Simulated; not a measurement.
# Rh2BaB2, PBE: a self-consistent calculation at fixed positions

Program: an electronic-structure code (development build), plane waves with its own PAW datasets. The cell is disordered. It was generated, and needn't be a real material.

## Input

Lengths are in Å, energies in eV and positions fractional. Keys for the starting density, mixing and convergence are left out.

```yaml
crystal:
  lattice:
    - [4.516675, -0.260968, 0.128691]
    - [0.13933, 4.544842, 0.979603]
    - [-0.232569, -0.528614, 4.289913]
  atoms:
    - { symbol: Rh, position: [0.889058, 0.099509, 0.338872] }
    - { symbol: Rh, position: [0.821747, 0.782171, 0.868097] }
    - { symbol: Ba, position: [0.326718, 0.606499, 0.328237] }
    - { symbol: B, position: [0.382995, 0.133619, 0.023157] }
    - { symbol: B, position: [0.462418, 0.084394, 0.604585] }
kpoints:
  mp_grid: { grid: [4, 4, 4], shift: [0.0, 0.5, 0.5] }
magnetization:
  spin_polarized: false
scf:
  occupations: { method: fermi_dirac, width: 0.0835 }
  lower_state_search: "off"
hamiltonian:
  pseudopotentials: { kind: paw }
  xc: pbe
basis:
  ecutwfc: 420
```

## Result

- Free energy: -19062.5407 eV per cell, -3812.5081 eV per atom (its zero depends on the PAW datasets)
- Energy extrapolated to zero smearing: -19062.4843 eV per cell
- Valence electrons: 50
- k-points at the start of the run: 32
- Spin: not polarised

Electrons near each atom are the smooth valence density's integral over a sphere (radii in Å: Rh 1.40, Ba 1.40, B 1.15). The spheres may overlap, only waves up to 11 Å⁻¹ are summed, and the values aren't ionic charges.

| Atom | Electrons |
|---|---|
| Rh 1 | 16.14 |
| Rh 2 | 16.08 |
| Ba 3 | 7.58 |
| B 4 | 2.41 |
| B 5 | 2.57 |

Long-wave Fourier components of the smooth valence density, as its integral over the cell times exp(-iG·r), in electrons:

| h k l | d, Å | Re | Im |
|---|---|---|---|
| 0 1 0 | 4.633 | 12.5 | 6.55 |
| 1 0 0 | 4.524 | 10.1 | 14.0 |
| 0 0 1 | 4.311 | -0.34 | -5.58 |
| 0 1 1 | 3.303 | -13.4 | 6.76 |
| 1 -1 0 | 3.268 | 12.2 | 9.68 |
| 1 1 0 | 3.207 | 2.99 | 9.84 |
| 1 0 -1 | 3.147 | 3.84 | 6.72 |
| 1 0 1 | 3.095 | -4.46 | 1.02 |
| 0 1 -1 | 3.027 | 8.98 | 11.8 |
| 1 -1 -1 | 2.702 | -6.40 | -13.2 |
| 1 1 1 | 2.635 | -14.3 | -13.2 |
| 1 -1 1 | 2.517 | 16.8 | -2.97 |
| 1 1 -1 | 2.515 | -8.00 | 17.9 |
| 0 2 0 | 2.316 | -4.38 | -7.42 |

This state isn't known to be the ground state.
